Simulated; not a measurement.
# Na2O6B2, r2SCAN: a self-consistent calculation at fixed positions

Program: an electronic-structure code (development build), plane waves with its own PAW datasets. The cell is a known structure type with other elements put in, at an estimated volume. It was generated, and needn't be a real material. It carries a charge of -1 e.

## Input

Lengths are in Å, energies in eV and positions fractional. Keys for the starting density, mixing and convergence are left out.

```yaml
crystal:
  lattice:
    - [2.344996, 4.061648, 0.0]
    - [-2.344996, 4.061648, 0.0]
    - [-2.344996, 1.353879, 5.005434]
  atoms:
    - { symbol: Na, position: [0.0, 0.0, 0.0] }
    - { symbol: Na, position: [0.5, 0.0, 0.5] }
    - { symbol: O, position: [0.9638, 0.7862, 0.75] }
    - { symbol: O, position: [0.25, 0.2138, 0.75] }
    - { symbol: O, position: [0.5362, 0.5, 0.75] }
    - { symbol: O, position: [0.0362, 0.2138, 0.25] }
    - { symbol: O, position: [0.75, 0.7862, 0.25] }
    - { symbol: O, position: [0.4638, 0.5, 0.25] }
    - { symbol: B, position: [0.25, 0.5, 0.75] }
    - { symbol: B, position: [0.75, 0.5, 0.25] }
kpoints:
  mp_grid: { grid: [5, 5, 4], shift: [0.0, 0.0, 0.0] }
magnetization:
  spin_polarized: false
scf:
  occupations: { method: tetrahedron }
  lower_state_search: "off"
hamiltonian:
  pseudopotentials: { kind: paw }
  xc: r2scan
total_charge: -1
basis:
  ecutwfc: 500
```

## Result

- Free energy: -6695.1205 eV per cell, -669.5121 eV per atom (its zero depends on the PAW datasets)
- Valence electrons: 61
- k-points at the start of the run: 33
- Spin: not polarised

Electrons near each atom are the smooth valence density's integral over a sphere (radii in Å: Na 1.40, O 0.95, B 1.15). The spheres may overlap, only waves up to 11 Å⁻¹ are summed, and the values aren't ionic charges.

| Atom | Electrons |
|---|---|
| Na 1 | 9.18 |
| Na 2 | 9.18 |
| O 3 | 5.83 |
| O 4 | 5.83 |
| O 5 | 5.83 |
| O 6 | 5.83 |
| O 7 | 5.83 |
| O 8 | 5.83 |
| B 9 | 5.86 |
| B 10 | 5.86 |

Long-wave Fourier components of the smooth valence density, as the integral over the cell of the density times exp(-iG·r), in electrons:

| h k l | d, Å | Re | Im |
|---|---|---|---|
| 1 1 1 | 3.572 | 5.90 | 0.00 |
| 0 1 0 | 3.572 | 5.90 | 0.00 |
| 1 0 -1 | 3.572 | 5.90 | 0.00 |
| 0 1 2 | 2.757 | 19.7 | 0.00 |
| 1 0 1 | 2.757 | 19.7 | 0.00 |
| 1 1 -1 | 2.757 | 19.7 | 0.00 |
| 0 0 2 | 2.503 | -12.8 | 0.00 |
| 1 2 1 | 2.345 | 3.35 | 0.00 |
| 2 1 0 | 2.345 | 3.35 | 0.00 |
| 1 -1 -1 | 2.345 | 3.35 | 0.00 |
| 1 2 0 | 2.123 | -15.8 | 0.00 |
| 1 2 2 | 2.123 | 15.8 | 0.00 |
| 1 -1 -2 | 2.123 | -15.8 | 0.00 |
| 2 1 -1 | 2.123 | 15.8 | 0.00 |

This state isn't known to be the ground state.
